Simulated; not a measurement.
# Nd3GaCo, PBE +U with spin-orbit coupling: a self-consistent calculation at fixed positions

Program: an electronic-structure code (development build), plane waves with its own PAW datasets. The cell is a known structure type with other elements put in, at an estimated volume. It was generated, and needn't be a real material.

## Input

Lengths are in Å, energies in eV and positions fractional. Keys for the starting density, mixing and convergence are left out.

```yaml
crystal:
  lattice:
    - [5.151413, 0.0, 0.0]
    - [0.0, 5.151413, 0.0]
    - [0.0, 0.0, 5.151413]
  atoms:
    - { symbol: Nd, position: [0.0, 0.5, 0.5], spin: 3, spin_axis: [0.0, 0.0, 1.0] }
    - { symbol: Nd, position: [0.5, 0.0, 0.5], spin: 3, spin_axis: [0.0, 0.0, 1.0] }
    - { symbol: Nd, position: [0.5, 0.5, 0.0], spin: 3, spin_axis: [0.0, 0.0, 1.0] }
    - { symbol: Ga, position: [0.5, 0.5, 0.5] }
    - { symbol: Co, position: [0.0, 0.0, 0.0], spin: 3, spin_axis: [0.0, 0.0, 1.0] }
kpoints:
  mp_grid: { grid: [4, 4, 4], shift: [0.5, 0.5, 0.5] }
magnetization:
  noncollinear: true
  spin_orbit: true
scf:
  occupations: { method: fermi_dirac, width: 0.0248 }
hamiltonian:
  pseudopotentials: { kind: paw_fr }
  xc: pbe
  hubbard:
    projectors: all-electron-ortho-atomic
    sites:
      - { species: Co, l: d, u_eff: 4.11 }
      - { species: Nd, l: f, u_eff: 6.99 }
basis:
  ecutwfc: 420
```

## Result

- Free energy: -30916.5186 eV per cell, -6183.3037 eV per atom (its zero depends on the PAW datasets)
- Energy extrapolated to zero smearing: -30916.5154 eV per cell
- Valence electrons: 72
- k-points at the start of the run: 64 (the crystal's symmetry wasn't imposed)
- Spin: spinor wavefunctions
- Total spin moment of the cell: about (0.0, 0.0, 12.8) μB

Electrons near each atom are the smooth valence density's integral over a sphere (radii in Å: Nd 1.40, Ga 1.40, Co 1.39). The spheres may overlap, only waves up to 11 Å⁻¹ are summed, and the values aren't ionic charges. The spin moments are the program's own, under a smooth weight round each atom that overlaps its neighbours', so an atom can show some of a neighbour's spin and they needn't add up to the total.

| Atom | Electrons | Spin moment (x, y, z), μB |
|---|---|---|
| Nd 1 | 11.67 | 0.00, 0.00, 2.83 |
| Nd 2 | 11.67 | 0.00, 0.00, 2.83 |
| Nd 3 | 11.67 | 0.00, 0.00, 2.83 |
| Ga 4 | 12.95 | 0.00, 0.00, 0.09 |
| Co 5 | 15.92 | 0.00, 0.00, 1.95 |

Eigenvalues of the Hubbard occupation matrices (spin and orbital together):

- Nd 1 4f: 0.00 0.00 0.00 0.00 0.00 0.00 0.01 0.01 0.01 0.01 0.01 1.00 1.00 1.00
- Nd 2 4f: 0.00 0.00 0.00 0.00 0.00 0.00 0.01 0.01 0.01 0.01 0.01 1.00 1.00 1.00
- Nd 3 4f: 0.00 0.00 0.00 0.00 0.00 0.00 0.01 0.01 0.01 0.01 0.01 1.00 1.00 1.00
- Co 5 3d: 0.01 0.01 0.94 0.94 0.95 0.97 0.97 0.98 0.98 0.98

Long-wave Fourier components of the smooth valence density, as its integral over the cell times exp(-iG·r), in electrons:

| h k l | d, Å | Re | Im |
|---|---|---|---|
| 0 0 1 | 5.151 | -6.64 | 0.00 |
| 0 1 0 | 5.151 | -6.64 | 0.00 |
| 1 0 0 | 5.151 | -6.64 | 0.00 |
| 0 1 1 | 3.643 | 15.9 | 0.00 |
| 0 1 -1 | 3.643 | 15.9 | 0.00 |
| 1 0 1 | 3.643 | 15.9 | 0.00 |
| 1 0 -1 | 3.643 | 15.9 | 0.00 |
| 1 1 0 | 3.643 | 15.9 | 0.00 |
| 1 -1 0 | 3.643 | 15.9 | 0.00 |
| 1 1 1 | 2.974 | 22.7 | 0.00 |
| 1 1 -1 | 2.974 | 22.7 | 0.00 |
| 1 -1 1 | 2.974 | 22.7 | 0.00 |
| 1 -1 -1 | 2.974 | 22.7 | 0.00 |
| 0 0 2 | 2.576 | 35.4 | 0.00 |

This state isn't known to be the ground state. An open f shell has many self-consistent states, and a run often ends in a higher one.
